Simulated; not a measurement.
# Pr2Lu2Se6S, PBE: a self-consistent calculation at fixed positions

Program: an electronic-structure code (development build), plane waves with its own PAW datasets. The cell is a crystal's, with a point defect. It was generated, and needn't be a real material.

## Input

Lengths are in Å, energies in eV and positions fractional. Keys for the starting density, mixing and convergence are left out.

```yaml
crystal:
  lattice:
    - [4.174352, 0.045862, -0.00108]
    - [2.012771, -6.551286, -0.199353]
    - [0.00266, -0.30183, -9.604254]
  atoms:
    - { symbol: Pr, position: [0.744519, 0.514743, 0.747296] }
    - { symbol: Pr, position: [0.211354, 0.496961, 0.261802] }
    - { symbol: Lu, position: [0.94565, 0.017732, 0.000474] }
    - { symbol: Lu, position: [0.005307, 0.994818, 0.503548] }
    - { symbol: Se, position: [0.327398, 0.284257, 0.911543] }
    - { symbol: Se, position: [0.652258, 0.701139, 0.444403] }
    - { symbol: Se, position: [0.671622, 0.676526, 0.068836] }
    - { symbol: Se, position: [0.406649, 0.281759, 0.572265] }
    - { symbol: Se, position: [0.068876, 0.851708, 0.741318] }
    - { symbol: Se, position: [0.911229, 0.192059, 0.230989] }
    - { symbol: S, position: [0.42878, 0.032338, 0.319644] }
kpoints:
  mp_grid: { grid: [5, 3, 2], shift: [0.5, 0.5, 0.5] }
magnetization:
  spin_polarized: false
scf:
  occupations: { method: fermi_dirac }
  lower_state_search: "off"
hamiltonian:
  pseudopotentials: { kind: paw }
  xc: pbe
basis:
  ecutwfc: 420
```

## Result

- Free energy: -77063.6289 eV per cell, -7005.7844 eV per atom (its zero depends on the PAW datasets)
- Energy extrapolated to zero smearing: -77063.1320 eV per cell
- Valence electrons: 178
- k-points at the start of the run: 15
- Spin: not polarised

Electrons near each atom are the smooth valence density's integral over a sphere (radii in Å: Pr 1.40, Lu 1.40, Se 1.40, S 1.32). The spheres may overlap, only waves up to 11 Å⁻¹ are summed, and the values aren't ionic charges.

| Atom | Electrons |
|---|---|
| Pr 1 | 10.37 |
| Pr 2 | 10.44 |
| Lu 3 | 22.83 |
| Lu 4 | 23.08 |
| Se 5 | 15.10 |
| Se 6 | 15.15 |
| Se 7 | 15.06 |
| Se 8 | 15.07 |
| Se 9 | 15.27 |
| Se 10 | 15.41 |
| S 11 | 5.55 |

Long-wave Fourier components of the smooth valence density, as its integral over the cell times exp(-iG·r), in electrons:

| h k l | d, Å | Re | Im |
|---|---|---|---|
| 0 0 1 | 9.591 | -3.68 | -1.23 |
| 0 1 0 | 6.564 | 26.0 | -5.55 |
| 0 1 1 | 5.579 | -6.05 | -4.28 |
| 0 1 -1 | 5.267 | 0.26 | -6.34 |
| 0 0 2 | 4.795 | 28.3 | -1.62 |
| 1 0 0 | 4.003 | 28.8 | 9.18 |
| 0 1 2 | 3.991 | 32.0 | 3.63 |
| 1 1 0 | 3.952 | 24.2 | 1.25 |
| 0 1 -2 | 3.763 | 28.5 | 2.71 |
| 1 0 -1 | 3.717 | -6.47 | 7.07 |
| 1 1 1 | 3.680 | -18.5 | 4.22 |
| 1 0 1 | 3.672 | 19.3 | 5.83 |
| 1 1 -1 | 3.628 | 15.0 | -4.80 |
| 0 2 0 | 3.282 | 1.45 | -8.04 |

This state isn't known to be the ground state.
